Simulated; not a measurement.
# Ir2Eu4Ga6, a composed functional: a self-consistent calculation at fixed positions

Program: an electronic-structure code (development build), plane waves with its own PAW datasets. The cell is strained, with displaced atoms. It was generated, and needn't be a real material.

## Input

Lengths are in Å, energies in eV and positions fractional. Keys for the starting density, mixing and convergence are left out.

```yaml
crystal:
  lattice:
    - [5.788408, -0.000128, 0.008548]
    - [-2.894315, 5.019024, 0.000331]
    - [0.013083, 0.008139, 8.886799]
  atoms:
    - { symbol: Ir, position: [0.039802, 0.009222, 0.00953] }
    - { symbol: Ir, position: [0.003708, 0.977665, 0.484144] }
    - { symbol: Eu, position: [0.631683, 0.319773, 0.562756] }
    - { symbol: Eu, position: [0.355271, 0.71491, 0.049933] }
    - { symbol: Eu, position: [0.619381, 0.353151, 0.948444] }
    - { symbol: Eu, position: [0.306715, 0.651865, 0.391715] }
    - { symbol: Ga, position: [0.348416, 0.163681, 0.246603] }
    - { symbol: Ga, position: [0.144638, 0.244209, 0.730496] }
    - { symbol: Ga, position: [0.835717, 0.162939, 0.303139] }
    - { symbol: Ga, position: [0.584425, 0.804313, 0.780665] }
    - { symbol: Ga, position: [0.831896, 0.720283, 0.252661] }
    - { symbol: Ga, position: [0.156401, 0.859169, 0.807651] }
kpoints:
  mp_grid: { grid: [4, 4, 2], shift: [0.0, 0.0, 0.5] }
magnetization:
  spin_polarized: false
scf:
  occupations: { method: fermi_dirac }
  lower_state_search: "off"
hamiltonian:
  pseudopotentials: { kind: paw }
  xc: { exchange: { slater: 0.54, b88: 0.46 }, correlation: pbe }
basis:
  ecutwfc: 420
```

## Result

- Free energy: -80390.9606 eV per cell, -6699.2467 eV per atom (its zero depends on the PAW datasets)
- Energy extrapolated to zero smearing: -80389.3557 eV per cell
- Valence electrons: 180
- k-points at the start of the run: 16
- Spin: not polarised

Electrons near each atom are the smooth valence density's integral over a sphere (radii in Å: Ir 1.40, Eu 1.40, Ga 1.40). The spheres may overlap, only waves up to 11 Å⁻¹ are summed, and the values aren't ionic charges.

| Atom | Electrons |
|---|---|
| Ir 1 | 16.01 |
| Ir 2 | 15.91 |
| Eu 3 | 14.73 |
| Eu 4 | 14.95 |
| Eu 5 | 14.82 |
| Eu 6 | 14.82 |
| Ga 7 | 12.11 |
| Ga 8 | 12.10 |
| Ga 9 | 12.22 |
| Ga 10 | 11.98 |
| Ga 11 | 12.23 |
| Ga 12 | 12.49 |

Long-wave Fourier components of the smooth valence density, as its integral over the cell times exp(-iG·r), in electrons:

| h k l | d, Å | Re | Im |
|---|---|---|---|
| 0 0 1 | 8.887 | 4.43 | -6.69 |
| 0 1 0 | 5.019 | 24.1 | 2.27 |
| 1 -1 0 | 5.014 | 20.7 | -9.99 |
| 1 0 0 | 5.014 | 3.85 | -10.2 |
| 0 0 2 | 4.443 | -0.60 | 19.9 |
| 0 1 1 | 4.374 | 5.79 | 11.3 |
| 1 0 1 | 4.374 | -3.90 | -12.5 |
| 1 -1 1 | 4.370 | 3.63 | -3.31 |
| 0 1 -1 | 4.367 | -1.23 | 10.6 |
| 1 -1 -1 | 4.364 | -1.91 | -8.49 |
| 1 0 -1 | 4.361 | -11.6 | -3.80 |
| 1 0 2 | 3.331 | 0.77 | 5.20 |
| 0 1 2 | 3.330 | -15.3 | 1.71 |
| 1 -1 2 | 3.328 | -9.41 | -14.3 |

This state isn't known to be the ground state.
